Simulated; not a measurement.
# Ti4S12Ba4, r2SCAN: a self-consistent calculation at fixed positions

Program: an electronic-structure code (development build), plane waves with its own PAW datasets. The cell is a slab in vacuum. It was generated, and needn't be a real material.

## Input

Lengths are in Å, energies in eV and positions fractional. Keys for the starting density, mixing and convergence are left out.

```yaml
crystal:
  lattice:
    - [6.915232, 0.0, 0.0]
    - [-3.52601, -6.045475, 0.0]
    - [0.0, 0.0, 27.20366933]
  atoms:
    - { symbol: Ti, position: [0.998101, 0.991786, 0.31245785] }
    - { symbol: Ti, position: [0.992368, 0.98893, 0.52742743] }
    - { symbol: Ti, position: [0.004822, 0.005701, 0.41950926] }
    - { symbol: Ti, position: [0.989884, 0.988294, 0.63401056] }
    - { symbol: S, position: [0.331998, 0.165531, 0.36720525] }
    - { symbol: S, position: [0.327302, 0.153431, 0.58043034] }
    - { symbol: S, position: [0.162894, 0.822453, 0.47245727] }
    - { symbol: S, position: [0.155316, 0.820934, 0.68657892] }
    - { symbol: S, position: [0.841225, 0.670485, 0.36467166] }
    - { symbol: S, position: [0.825918, 0.656613, 0.57976831] }
    - { symbol: S, position: [0.653063, 0.824774, 0.47413508] }
    - { symbol: S, position: [0.66215, 0.824452, 0.68724173] }
    - { symbol: S, position: [0.836535, 0.155376, 0.36641301] }
    - { symbol: S, position: [0.832861, 0.154322, 0.58161869] }
    - { symbol: S, position: [0.164543, 0.32226, 0.47582466] }
    - { symbol: S, position: [0.152826, 0.307004, 0.68715074] }
    - { symbol: Ba, position: [0.667013, 0.329301, 0.47322832] }
    - { symbol: Ba, position: [0.66393, 0.32275, 0.68754215] }
    - { symbol: Ba, position: [0.3356, 0.668445, 0.36586629] }
    - { symbol: Ba, position: [0.323449, 0.653024, 0.58005462] }
kpoints:
  mp_grid: { grid: [3, 3, 1], shift: [0.5, 0.0, 0.0] }
magnetization:
  spin_polarized: false
scf:
  occupations: { method: fermi_dirac }
  lower_state_search: "off"
hamiltonian:
  pseudopotentials: { kind: paw }
  xc: r2scan
efield:
  axis: 3
  dipole_correction: true
  amplitude: 0.123
basis:
  ecutwfc: 500
```

## Result

- Free energy: -44775.6827 eV per cell, -2238.7841 eV per atom (its zero depends on the PAW datasets)
- Energy extrapolated to zero smearing: -44775.4965 eV per cell
- Valence electrons: 160
- k-points at the start of the run: 5
- Spin: not polarised

Electrons near each atom are the smooth valence density's integral over a sphere (radii in Å: Ti 1.40, S 1.32, Ba 1.40). The spheres may overlap, only waves up to 11 Å⁻¹ are summed, and the values aren't ionic charges.

| Atom | Electrons |
|---|---|
| Ti 1 | 10.72 |
| Ti 2 | 10.94 |
| Ti 3 | 10.96 |
| Ti 4 | 10.97 |
| S 5 | 5.33 |
| S 6 | 5.34 |
| S 7 | 5.33 |
| S 8 | 5.13 |
| S 9 | 5.32 |
| S 10 | 5.35 |
| S 11 | 5.32 |
| S 12 | 5.14 |
| S 13 | 5.35 |
| S 14 | 5.37 |
| S 15 | 5.37 |
| S 16 | 5.16 |
| Ba 17 | 7.26 |
| Ba 18 | 7.25 |
| Ba 19 | 7.26 |
| Ba 20 | 7.27 |

Long-wave Fourier components of the smooth valence density, as its integral over the cell times exp(-iG·r), in electrons:

| h k l | d, Å | Re | Im |
|---|---|---|---|
| 0 0 1 | 27.204 | -115 | 7.96 |
| 0 0 2 | 13.602 | 25.4 | -3.85 |
| 0 0 3 | 9.068 | 29.5 | -5.90 |
| 0 0 4 | 6.801 | -21.6 | 6.02 |
| 0 1 0 | 6.045 | 37.5 | 1.74 |
| 1 -1 0 | 6.032 | 37.1 | -0.32 |
| 1 0 0 | 5.973 | 37.4 | 0.74 |
| 0 1 1 | 5.902 | -25.0 | -6.79 |
| 0 1 -1 | 5.902 | -28.7 | 3.86 |
| 1 -1 1 | 5.889 | -25.3 | -5.58 |
| 1 -1 -1 | 5.889 | -28.0 | 5.16 |
| 1 0 1 | 5.835 | -29.2 | -5.05 |
| 1 0 -1 | 5.835 | -24.4 | 5.00 |
| 0 1 2 | 5.524 | 4.67 | 3.12 |

This state isn't known to be the ground state.
